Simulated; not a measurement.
# YGa4Ta2, r2SCAN: a self-consistent calculation at fixed positions

Program: an electronic-structure code (development build), plane waves with its own PAW datasets. The cell is a known structure type with other elements put in, at an estimated volume. It was generated, and needn't be a real material.

## Input

Lengths are in Å, energies in eV and positions fractional. Keys for the starting density, mixing and convergence are left out.

```yaml
crystal:
  lattice:
    - [-3.348968, 3.348968, 2.736254]
    - [3.348968, -3.348968, 2.736254]
    - [3.348968, 3.348968, -2.736254]
  atoms:
    - { symbol: "Y", position: [0.0, 0.0, 0.0] }
    - { symbol: Ga, position: [0.303, 0.303, 0.606] }
    - { symbol: Ga, position: [0.303, 0.697, 0.0] }
    - { symbol: Ga, position: [0.697, 0.697, 0.394] }
    - { symbol: Ga, position: [0.697, 0.303, 0.0] }
    - { symbol: Ta, position: [0.75, 0.25, 0.5] }
    - { symbol: Ta, position: [0.25, 0.75, 0.5] }
kpoints:
  mp_grid: { grid: [4, 4, 4], shift: [0.0, 0.0, 0.0] }
magnetization:
  spin_polarized: false
scf:
  occupations: { method: cold, width: 0.1836 }
  lower_state_search: "off"
hamiltonian:
  pseudopotentials: { kind: paw }
  xc: r2scan
basis:
  ecutwfc: 500
```

## Result

- Free energy: -38912.6377 eV per cell, -5558.9482 eV per atom (its zero depends on the PAW datasets)
- Energy extrapolated to zero smearing: -38912.6439 eV per cell
- Valence electrons: 89
- k-points at the start of the run: 13
- Spin: not polarised

Electrons near each atom are the smooth valence density's integral over a sphere (radii in Å: Y 1.40, Ga 1.40, Ta 1.40). The spheres may overlap, only waves up to 11 Å⁻¹ are summed, and the values aren't ionic charges.

| Atom | Electrons |
|---|---|
| Y 1 | 8.85 |
| Ga 2 | 12.34 |
| Ga 3 | 12.34 |
| Ga 4 | 12.34 |
| Ga 5 | 12.34 |
| Ta 6 | 11.27 |
| Ta 7 | 11.27 |

Long-wave Fourier components of the smooth valence density, as its integral over the cell times exp(-iG·r), in electrons:

| h k l | d, Å | Re | Im |
|---|---|---|---|
| 0 0 1 | 4.736 | -6.90 | 0.00 |
| 1 -1 0 | 4.736 | -6.90 | 0.00 |
| 0 1 0 | 4.238 | -6.60 | 0.00 |
| 0 1 -1 | 4.238 | -6.60 | 0.00 |
| 1 0 0 | 4.238 | -6.60 | 0.00 |
| 1 0 -1 | 4.238 | -6.60 | 0.00 |
| 1 -1 1 | 3.349 | -9.61 | 0.00 |
| 1 -1 -1 | 3.349 | -9.61 | 0.00 |
| 1 1 -1 | 2.736 | 27.8 | 0.00 |
| 0 1 1 | 2.628 | 13.0 | 0.00 |
| 0 1 -2 | 2.628 | 13.0 | 0.00 |
| 1 0 1 | 2.628 | 13.0 | 0.00 |
| 1 0 -2 | 2.628 | 13.0 | 0.00 |
| 1 -2 0 | 2.628 | 13.0 | 0.00 |

This state isn't known to be the ground state.
